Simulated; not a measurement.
# Li8Hg8, PBE: a self-consistent calculation at fixed positions

Program: an electronic-structure code (development build), plane waves with its own PAW datasets. The cell is a known structure type with other elements put in, at an estimated volume. It was generated, and needn't be a real material.

## Input

Lengths are in Å, energies in eV and positions fractional. Keys for the starting density, mixing and convergence are left out.

```yaml
crystal:
  lattice:
    - [7.637661, 0.0, 0.0]
    - [9.0e-06, 8.288573, 0.0]
    - [0.0, 0.0, 6.548101]
  atoms:
    - { symbol: Li, position: [0.13611, 0.13716, 0.46098] }
    - { symbol: Li, position: [0.63611, 0.36284, 0.46098] }
    - { symbol: Li, position: [0.86389, 0.13716, 0.96098] }
    - { symbol: Li, position: [0.86389, 0.86284, 0.46098] }
    - { symbol: Li, position: [0.13611, 0.86284, 0.96098] }
    - { symbol: Li, position: [0.36389, 0.63716, 0.46098] }
    - { symbol: Li, position: [0.36389, 0.36284, 0.96098] }
    - { symbol: Li, position: [0.63611, 0.63716, 0.96098] }
    - { symbol: Hg, position: [0.17239, 0.85283, 0.33564] }
    - { symbol: Hg, position: [0.67239, 0.64717, 0.33564] }
    - { symbol: Hg, position: [0.82761, 0.85283, 0.83564] }
    - { symbol: Hg, position: [0.82761, 0.14717, 0.33564] }
    - { symbol: Hg, position: [0.17239, 0.14717, 0.83564] }
    - { symbol: Hg, position: [0.32761, 0.35283, 0.33564] }
    - { symbol: Hg, position: [0.32761, 0.64717, 0.83564] }
    - { symbol: Hg, position: [0.67239, 0.35283, 0.83564] }
kpoints:
  mp_grid: { grid: [3, 2, 3], shift: [0.5, 0.0, 0.0] }
magnetization:
  spin_polarized: false
scf:
  occupations: { method: fermi_dirac, width: 0.1103 }
  lower_state_search: "off"
hamiltonian:
  pseudopotentials: { kind: paw }
  xc: pbe
basis:
  ecutwfc: 420
```

## Result

- Free energy: -112143.2264 eV per cell, -7008.9517 eV per atom (its zero depends on the PAW datasets)
- Energy extrapolated to zero smearing: -112143.0981 eV per cell
- Valence electrons: 184
- k-points at the start of the run: 8
- Spin: not polarised

Electrons near each atom are the smooth valence density's integral over a sphere (radii in Å: Li 1.40, Hg 1.40). The spheres may overlap, only waves up to 11 Å⁻¹ are summed, and the values aren't ionic charges.

| Atom | Electrons |
|---|---|
| Li 1 | 3.03 |
| Li 2 | 3.03 |
| Li 3 | 3.03 |
| Li 4 | 3.03 |
| Li 5 | 3.03 |
| Li 6 | 3.03 |
| Li 7 | 3.03 |
| Li 8 | 3.03 |
| Hg 9 | 18.61 |
| Hg 10 | 18.61 |
| Hg 11 | 18.61 |
| Hg 12 | 18.61 |
| Hg 13 | 18.61 |
| Hg 14 | 18.61 |
| Hg 15 | 18.61 |
| Hg 16 | 18.61 |

Long-wave Fourier components of the smooth valence density, as its integral over the cell times exp(-iG·r), in electrons:

| h k l | d, Å | Re | Im |
|---|---|---|---|
| 1 1 0 | 5.617 | 47.4 | 0.00 |
| 1 -1 0 | 5.617 | 47.4 | 0.00 |
| 0 2 0 | 4.144 | -36.4 | 0.00 |
| 2 0 0 | 3.819 | -68.3 | 0.00 |
| 0 0 2 | 3.274 | -37.5 | 101 |
| 1 2 1 | 3.183 | -34.7 | -73.6 |
| 1 2 -1 | 3.183 | -34.7 | 73.6 |
| 1 -2 1 | 3.183 | 34.7 | 73.6 |
| 1 -2 -1 | 3.183 | 34.7 | -73.6 |
| 2 -1 1 | 3.065 | 23.7 | 54.9 |
| 2 -1 -1 | 3.065 | 23.7 | -54.9 |
| 2 1 1 | 3.065 | -23.7 | -54.9 |
| 2 1 -1 | 3.065 | -23.7 | 54.9 |
| 1 1 2 | 2.829 | -7.39 | 26.5 |

This state isn't known to be the ground state.
